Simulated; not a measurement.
# V4Tb2Ge2Ni, a composed functional: a self-consistent calculation at fixed positions

Program: an electronic-structure code (development build), plane waves with its own PAW datasets. The cell is a known structure type with other elements put in, then strained and with its atoms displaced. It was generated, and needn't be a real material.

## Input

Lengths are in Å, energies in eV and positions fractional. Keys for the starting density, mixing and convergence are left out.

```yaml
crystal:
  lattice:
    - [-0.15293, 4.246438, -0.015883]
    - [4.277177, -0.15293, 0.109887]
    - [1.805072, 2.083909, -9.30323]
  atoms:
    - { symbol: V, position: [0.082829, 0.557801, 0.855024] }
    - { symbol: V, position: [0.562462, 0.055091, 0.867977] }
    - { symbol: V, position: [0.92819, 0.421763, 0.13123] }
    - { symbol: V, position: [0.442661, 0.895947, 0.138582] }
    - { symbol: Tb, position: [0.216066, 0.170257, 0.620738] }
    - { symbol: Tb, position: [0.798757, 0.805002, 0.364667] }
    - { symbol: Ge, position: [0.353551, 0.33872, 0.315146] }
    - { symbol: Ge, position: [0.658163, 0.671159, 0.679308] }
    - { symbol: Ni, position: [0.996899, 0.993737, 0.000242] }
kpoints:
  mp_grid: { grid: [4, 4, 2], shift: [0.5, 0.0, 0.5] }
magnetization:
  spin_polarized: false
scf:
  occupations: { method: fermi_dirac }
  lower_state_search: standard
hamiltonian:
  pseudopotentials: { kind: paw }
  xc: { exchange: r2scan, correlation: pbe }
basis:
  ecutwfc: 500
```

## Result

- Free energy: -46017.0591 eV per cell, -5113.0066 eV per atom (its zero depends on the PAW datasets)
- Energy extrapolated to zero smearing: -46016.8506 eV per cell
- Valence electrons: 136
- k-points at the start of the run: 16
- Spin: not polarised

Electrons near each atom are the smooth valence density's integral over a sphere (radii in Å: V 1.40, Tb 1.40, Ge 1.40, Ni 1.38). The spheres may overlap, only waves up to 11 Å⁻¹ are summed, and the values aren't ionic charges.

| Atom | Electrons |
|---|---|
| V 1 | 12.10 |
| V 2 | 12.09 |
| V 3 | 12.12 |
| V 4 | 12.15 |
| Tb 5 | 16.81 |
| Tb 6 | 16.86 |
| Ge 7 | 13.25 |
| Ge 8 | 13.22 |
| Ni 9 | 18.09 |

Long-wave Fourier components of the smooth valence density, as its integral over the cell times exp(-iG·r), in electrons:

| h k l | d, Å | Re | Im |
|---|---|---|---|
| 0 0 1 | 9.341 | 13.9 | -1.00 |
| 0 0 2 | 4.670 | -7.03 | -0.89 |
| 0 1 0 | 4.206 | 14.9 | 3.46 |
| 1 0 1 | 4.138 | 19.5 | 1.31 |
| 1 0 0 | 4.129 | 8.71 | 0.13 |
| 0 1 1 | 4.111 | 13.4 | 2.64 |
| 0 1 -1 | 3.608 | 10.4 | -0.61 |
| 1 0 2 | 3.512 | 11.9 | -0.39 |
| 1 0 -1 | 3.496 | 10.7 | 0.91 |
| 0 1 2 | 3.435 | 13.7 | -3.36 |
| 1 -1 0 | 3.119 | 23.5 | 1.28 |
| 0 0 3 | 3.114 | 22.0 | 2.35 |
| 1 -1 1 | 2.997 | -29.7 | 3.05 |
| 1 -1 -1 | 2.922 | -32.6 | 6.18 |

This state isn't known to be the ground state.
